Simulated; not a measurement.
# InAg2Sc, r2SCAN: a self-consistent calculation at fixed positions

Program: an electronic-structure code (development build), plane waves with its own PAW datasets. The cell is a known structure type with other elements put in, at an estimated volume. It was generated, and needn't be a real material.

## Input

Lengths are in Å, energies in eV and positions fractional. Keys for the starting density, mixing and convergence are left out.

```yaml
crystal:
  lattice:
    - [0.0, 3.334147, 3.334147]
    - [3.334147, 0.0, 3.334147]
    - [3.334147, 3.334147, 0.0]
  atoms:
    - { symbol: In, position: [0.0, 0.0, 0.0] }
    - { symbol: Ag, position: [0.25, 0.25, 0.25] }
    - { symbol: Ag, position: [0.75, 0.75, 0.75] }
    - { symbol: Sc, position: [0.5, 0.5, 0.5] }
kpoints:
  mp_grid: { grid: [5, 5, 5], shift: [0.0, 0.0, 0.0] }
magnetization:
  spin_polarized: false
scf:
  occupations: { method: gaussian, width: 0.0631 }
  lower_state_search: "off"
hamiltonian:
  pseudopotentials: { kind: paw }
  xc: r2scan
basis:
  ecutwfc: 500
```

## Result

- Free energy: -22961.6338 eV per cell, -5740.4085 eV per atom (its zero depends on the PAW datasets)
- Energy extrapolated to zero smearing: -22961.6305 eV per cell
- Valence electrons: 62
- k-points at the start of the run: 10
- Spin: not polarised

Electrons near each atom are the smooth valence density's integral over a sphere (radii in Å: In 1.40, Ag 1.40, Sc 1.40). The spheres may overlap, only waves up to 11 Å⁻¹ are summed, and the values aren't ionic charges.

| Atom | Electrons |
|---|---|
| In 1 | 11.58 |
| Ag 2 | 18.22 |
| Ag 3 | 18.22 |
| Sc 4 | 9.50 |

Long-wave Fourier components of the smooth valence density, as its integral over the cell times exp(-iG·r), in electrons:

| h k l | d, Å | Re | Im |
|---|---|---|---|
| 0 1 0 | 3.850 | 1.59 | 0.00 |
| 1 0 0 | 3.850 | 1.59 | 0.00 |
| 0 0 1 | 3.850 | 1.59 | 0.00 |
| 1 1 1 | 3.850 | 1.59 | 0.00 |
| 0 1 1 | 3.334 | -12.1 | 0.00 |
| 1 0 1 | 3.334 | -12.1 | 0.00 |
| 1 1 0 | 3.334 | -12.1 | 0.00 |
| 1 -1 0 | 2.358 | 31.2 | 0.00 |
| 0 1 -1 | 2.358 | 31.2 | 0.00 |
| 1 0 -1 | 2.358 | 31.2 | 0.00 |
| 1 2 1 | 2.358 | 31.2 | 0.00 |
| 2 1 1 | 2.358 | 31.2 | 0.00 |
| 1 1 2 | 2.358 | 31.2 | 0.00 |
| 0 2 1 | 2.011 | 0.65 | 0.00 |

This state isn't known to be the ground state.
